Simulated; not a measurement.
# Pr3Zn11, PBE: a self-consistent calculation at fixed positions

Program: an electronic-structure code (development build), plane waves with its own PAW datasets. The cell is a slab in vacuum. It was generated, and needn't be a real material.

## Input

Lengths are in Å, energies in eV and positions fractional. Keys for the starting density, mixing and convergence are left out.

```yaml
crystal:
  lattice:
    - [8.563296, 0.0, 0.0]
    - [2.47717, 7.901814, 0.0]
    - [0.0, 0.0, 20.222179]
  atoms:
    - { symbol: Pr, position: [0.165913, 0.825328, 0.57865833] }
    - { symbol: Zn, position: [0.572936, 0.413458, 0.48475066] }
    - { symbol: Pr, position: [0.475604, 0.117013, 0.57966943] }
    - { symbol: Pr, position: [0.893978, 0.52489, 0.57366154] }
    - { symbol: Zn, position: [0.882636, 0.382035, 0.4349726] }
    - { symbol: Zn, position: [0.614286, 0.117754, 0.43904635] }
    - { symbol: Zn, position: [0.279492, 0.446506, 0.52645102] }
    - { symbol: Zn, position: [0.549272, 0.724044, 0.5207295] }
    - { symbol: Zn, position: [0.027111, 0.649, 0.45671385] }
    - { symbol: Zn, position: [0.342201, 0.977127, 0.45044894] }
    - { symbol: Zn, position: [0.115085, 0.201546, 0.51260809] }
    - { symbol: Zn, position: [0.792416, 0.885441, 0.50906859] }
    - { symbol: Zn, position: [0.347181, 0.662788, 0.42033057] }
    - { symbol: Zn, position: [0.821439, 0.181664, 0.53954835] }
kpoints:
  mp_grid: { grid: [3, 3, 1], shift: [0.0, 0.0, 0.0] }
magnetization:
  spin_polarized: false
scf:
  occupations: { method: fermi_dirac }
  lower_state_search: "off"
hamiltonian:
  pseudopotentials: { kind: paw }
  xc: pbe
efield:
  axis: 3
  dipole_correction: true
basis:
  ecutwfc: 420
```

## Result

- Free energy: -57305.7255 eV per cell, -4093.2661 eV per atom (its zero depends on the PAW datasets)
- Energy extrapolated to zero smearing: -57304.8092 eV per cell
- Valence electrons: 171
- k-points at the start of the run: 5
- Spin: not polarised

Electrons near each atom are the smooth valence density's integral over a sphere (radii in Å: Pr 1.40, Zn 1.40). The spheres may overlap, only waves up to 11 Å⁻¹ are summed, and the values aren't ionic charges.

| Atom | Electrons |
|---|---|
| Pr 1 | 10.35 |
| Zn 2 | 11.26 |
| Pr 3 | 10.41 |
| Pr 4 | 10.44 |
| Zn 5 | 10.99 |
| Zn 6 | 11.08 |
| Zn 7 | 11.19 |
| Zn 8 | 11.14 |
| Zn 9 | 11.10 |
| Zn 10 | 11.06 |
| Zn 11 | 11.23 |
| Zn 12 | 11.25 |
| Zn 13 | 10.97 |
| Zn 14 | 11.19 |

Long-wave Fourier components of the smooth valence density, as its integral over the cell times exp(-iG·r), in electrons:

| h k l | d, Å | Re | Im |
|---|---|---|---|
| 0 0 1 | 20.222 | -159 | 2.90 |
| 0 0 2 | 10.111 | 129 | -3.70 |
| 1 0 0 | 8.171 | -4.89 | 0.87 |
| 0 1 0 | 7.902 | -4.65 | -2.72 |
| 1 0 1 | 7.576 | 4.08 | 2.59 |
| 1 0 -1 | 7.576 | 5.00 | -6.26 |
| 0 1 1 | 7.360 | 5.96 | 6.90 |
| 0 1 -1 | 7.360 | 3.11 | -0.33 |
| 1 1 0 | 6.784 | 1.00 | 0.97 |
| 0 0 3 | 6.741 | -87.6 | 2.04 |
| 1 1 1 | 6.432 | -2.50 | -5.35 |
| 1 1 -1 | 6.432 | 1.03 | 3.38 |
| 1 0 2 | 6.355 | -2.59 | -3.45 |
| 1 0 -2 | 6.355 | -4.65 | 11.9 |

This state isn't known to be the ground state.
